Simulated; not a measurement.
# Nb5S8Tl, a composed functional: a self-consistent calculation at fixed positions

Program: an electronic-structure code (development build), plane waves with its own PAW datasets. The cell is a known structure type with other elements put in, at an estimated volume. It was generated, and needn't be a real material.

## Input

Lengths are in Å, energies in eV and positions fractional. Keys for the starting density, mixing and convergence are left out.

```yaml
crystal:
  lattice:
    - [0.0, 3.411379, 0.0]
    - [9.033423, -1.70569, 0.0]
    - [2.12473, 0.0, -8.502856]
  atoms:
    - { symbol: Nb, position: [0.5, 0.0, 0.5] }
    - { symbol: S, position: [0.2583, 0.5166, 0.6582] }
    - { symbol: S, position: [0.7417, 0.4834, 0.3418] }
    - { symbol: S, position: [0.5849, 0.1698, 0.6849] }
    - { symbol: S, position: [0.4151, 0.8302, 0.3151] }
    - { symbol: Nb, position: [0.149, 0.298, 0.5045] }
    - { symbol: Nb, position: [0.851, 0.702, 0.4955] }
    - { symbol: Tl, position: [0.0, 0.0, 0.0] }
    - { symbol: S, position: [0.6595, 0.319, 0.9979] }
    - { symbol: S, position: [0.3405, 0.681, 0.0021] }
    - { symbol: Nb, position: [0.79, 0.58, 0.8521] }
    - { symbol: Nb, position: [0.21, 0.42, 0.1479] }
    - { symbol: S, position: [0.9278, 0.8556, 0.6822] }
    - { symbol: S, position: [0.0722, 0.1444, 0.3178] }
kpoints:
  mp_grid: { grid: [5, 2, 2], shift: [0.0, 0.5, 0.5] }
magnetization:
  spin_polarized: false
scf:
  occupations: { method: fermi_dirac, width: 0.0986 }
  lower_state_search: "off"
hamiltonian:
  pseudopotentials: { kind: paw }
  xc: { exchange: rpw86, correlation: lda }
basis:
  ecutwfc: 420
```

## Result

- Free energy: -42289.1093 eV per cell, -3020.6507 eV per atom (its zero depends on the PAW datasets)
- Energy extrapolated to zero smearing: -42288.9928 eV per cell
- Valence electrons: 126
- k-points at the start of the run: 10
- Spin: not polarised

Electrons near each atom are the smooth valence density's integral over a sphere (radii in Å: Nb 1.40, S 1.32, Tl 1.40). The spheres may overlap, only waves up to 11 Å⁻¹ are summed, and the values aren't ionic charges.

| Atom | Electrons |
|---|---|
| Nb 1 | 11.56 |
| S 2 | 5.65 |
| S 3 | 5.65 |
| S 4 | 5.60 |
| S 5 | 5.60 |
| Nb 6 | 11.53 |
| Nb 7 | 11.53 |
| Tl 8 | 11.17 |
| S 9 | 5.60 |
| S 10 | 5.60 |
| Nb 11 | 11.52 |
| Nb 12 | 11.52 |
| S 13 | 5.69 |
| S 14 | 5.69 |

Long-wave Fourier components of the smooth valence density, as its integral over the cell times exp(-iG·r), in electrons:

| h k l | d, Å | Re | Im |
|---|---|---|---|
| 0 1 0 | 8.764 | -7.53 | 0.00 |
| 0 0 1 | 8.503 | -13.3 | 0.00 |
| 0 1 1 | 7.011 | -16.5 | 0.00 |
| 0 1 -1 | 5.475 | -0.60 | 0.00 |
| 0 2 0 | 4.382 | 9.49 | 0.00 |
| 0 2 1 | 4.348 | 26.8 | 0.00 |
| 0 0 2 | 4.251 | 25.3 | 0.00 |
| 0 1 2 | 4.251 | 2.50 | 0.00 |
| 0 2 -1 | 3.560 | 1.62 | 0.00 |
| 0 1 -2 | 3.506 | 17.7 | 0.00 |
| 0 2 2 | 3.506 | 9.59 | 0.00 |
| 1 0 0 | 3.349 | 9.31 | 0.00 |
| 1 -1 0 | 3.349 | 9.31 | 0.00 |
| 1 0 1 | 3.166 | -6.16 | 0.00 |

This state isn't known to be the ground state.
